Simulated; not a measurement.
# O4Sc2Ru2, LDA with spin-orbit coupling: a self-consistent calculation at fixed positions

Program: an electronic-structure code (development build), plane waves with its own PAW datasets. The cell is a known structure type with other elements put in, at an estimated volume. It was generated, and needn't be a real material.

## Input

Lengths are in Å, energies in eV and positions fractional. Keys for the starting density, mixing and convergence are left out.

```yaml
crystal:
  lattice:
    - [2.797298, 0.0, 0.0]
    - [-1.398649, 2.422532, 0.0]
    - [0.0, 0.0, 11.001615]
  atoms:
    - { symbol: O, position: [0.3333, 0.6667, 0.0837] }
    - { symbol: O, position: [0.6666, 0.3333, 0.5837] }
    - { symbol: O, position: [0.3333, 0.6667, 0.4163] }
    - { symbol: O, position: [0.6667, 0.3334, 0.9163] }
    - { symbol: Sc, position: [0.0, 0.0, 0.0] }
    - { symbol: Sc, position: [0.0, 0.0, 0.5] }
    - { symbol: Ru, position: [0.6667, 0.3333, 0.25], spin: 2, spin_axis: [0.0, 0.0, 1.0] }
    - { symbol: Ru, position: [0.3334, 0.6667, 0.75], spin: -2, spin_axis: [0.0, 0.0, 1.0] }
kpoints:
  mp_grid: { grid: [7, 7, 2], shift: [0.0, 0.0, 0.5] }
magnetization:
  noncollinear: true
  spin_orbit: true
scf:
  occupations: { method: fermi_dirac }
hamiltonian:
  pseudopotentials: { kind: paw_fr }
  xc: lda
basis:
  ecutwfc: 420
```

## Result

- Free energy: -17916.3326 eV per cell, -2239.5416 eV per atom (its zero depends on the PAW datasets)
- Energy extrapolated to zero smearing: -17916.2619 eV per cell
- Valence electrons: 78
- k-points at the start of the run: 98
- Spin: spinor wavefunctions
- Total spin moment of the cell: about (0.0, 0.0, 0.0) μB

Electrons near each atom are the smooth valence density's integral over a sphere (radii in Å: O 0.95, Sc 1.40, Ru 1.40). The spheres may overlap, only waves up to 11 Å⁻¹ are summed, and the values aren't ionic charges. The spin moments are the program's own, under a smooth weight round each atom that overlaps its neighbours', so an atom can show some of a neighbour's spin and they needn't add up to the total.

| Atom | Electrons | Spin moment (x, y, z), μB |
|---|---|---|
| O 1 | 5.94 | 0.00, 0.00, 0.17 |
| O 2 | 5.94 | 0.00, 0.00, -0.17 |
| O 3 | 5.94 | 0.00, 0.00, 0.17 |
| O 4 | 5.94 | 0.00, 0.00, -0.17 |
| Sc 5 | 12.42 | 0.00, 0.00, 0.00 |
| Sc 6 | 12.42 | 0.00, 0.00, 0.00 |
| Ru 7 | 14.96 | 0.00, 0.00, 1.58 |
| Ru 8 | 14.96 | 0.00, 0.00, -1.58 |

Long-wave Fourier components of the smooth valence density, as its integral over the cell times exp(-iG·r), in electrons:

| h k l | d, Å | Re | Im |
|---|---|---|---|
| 0 0 2 | 5.501 | 2.01 | 0.00 |
| 0 0 4 | 2.750 | 21.5 | 0.00 |
| 0 1 0 | 2.422 | -4.70 | 0.00 |
| 1 0 0 | 2.422 | -4.70 | 0.00 |
| 1 -1 0 | 2.422 | -4.71 | 0.00 |
| 0 1 1 | 2.366 | -6.40 | 0.00 |
| 0 1 -1 | 2.366 | 6.40 | 0.00 |
| 1 0 1 | 2.366 | 6.40 | 0.00 |
| 1 0 -1 | 2.366 | -6.39 | 0.01 |
| 1 -1 1 | 2.366 | -6.40 | 0.01 |
| 1 -1 -1 | 2.366 | 6.40 | -0.01 |
| 0 1 2 | 2.217 | 12.7 | 0.00 |
| 0 1 -2 | 2.217 | 12.7 | 0.00 |
| 1 0 2 | 2.217 | 12.7 | 0.00 |

This state isn't known to be the ground state.
